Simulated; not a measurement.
# AuSi2, r2SCAN: a self-consistent calculation at fixed positions

Program: an electronic-structure code (development build), plane waves with its own PAW datasets. The cell is a known structure type with other elements put in, at an estimated volume. It was generated, and needn't be a real material.

## Input

Lengths are in Å, energies in eV and positions fractional. Keys for the starting density, mixing and convergence are left out.

```yaml
crystal:
  lattice:
    - [0.0, 2.870116, 2.870116]
    - [2.870116, 0.0, 2.870116]
    - [2.870116, 2.870116, 0.0]
  atoms:
    - { symbol: Au, position: [0.0, 0.0, 0.0] }
    - { symbol: Si, position: [0.25, 0.25, 0.25] }
    - { symbol: Si, position: [0.75, 0.75, 0.75] }
kpoints:
  mp_grid: { grid: [5, 5, 5], shift: [0.0, 0.0, 0.0] }
magnetization:
  spin_polarized: false
scf:
  occupations: { method: fermi_dirac }
  lower_state_search: "off"
hamiltonian:
  pseudopotentials: { kind: paw }
  xc: r2scan
basis:
  ecutwfc: 500
```

## Result

- Free energy: -14440.1183 eV per cell, -4813.3728 eV per atom (its zero depends on the PAW datasets)
- Energy extrapolated to zero smearing: -14440.1009 eV per cell
- Valence electrons: 27
- k-points at the start of the run: 10
- Spin: not polarised

Electrons near each atom are the smooth valence density's integral over a sphere (radii in Å: Au 1.40, Si 1.40). The spheres may overlap, only waves up to 11 Å⁻¹ are summed, and the values aren't ionic charges.

| Atom | Electrons |
|---|---|
| Au 1 | 18.50 |
| Si 2 | 3.60 |
| Si 3 | 3.60 |

Long-wave Fourier components of the smooth valence density, as its integral over the cell times exp(-iG·r), in electrons:

| h k l | d, Å | Re | Im |
|---|---|---|---|
| 0 0 1 | 3.314 | 12.7 | 0.00 |
| 0 1 0 | 3.314 | 12.7 | 0.00 |
| 1 0 0 | 3.314 | 12.7 | 0.00 |
| 1 1 1 | 3.314 | 12.7 | 0.00 |
| 0 1 1 | 2.870 | 9.36 | 0.00 |
| 1 0 1 | 2.870 | 9.36 | 0.00 |
| 1 1 0 | 2.870 | 9.36 | 0.00 |
| 0 1 -1 | 2.030 | 7.19 | 0.00 |
| 1 0 -1 | 2.030 | 7.19 | 0.00 |
| 1 1 2 | 2.030 | 7.19 | 0.00 |
| 1 2 1 | 2.030 | 7.19 | 0.00 |
| 1 -1 0 | 2.030 | 7.19 | 0.00 |
| 2 1 1 | 2.030 | 7.19 | 0.00 |
| 0 1 2 | 1.731 | 5.17 | 0.00 |

This state isn't known to be the ground state.
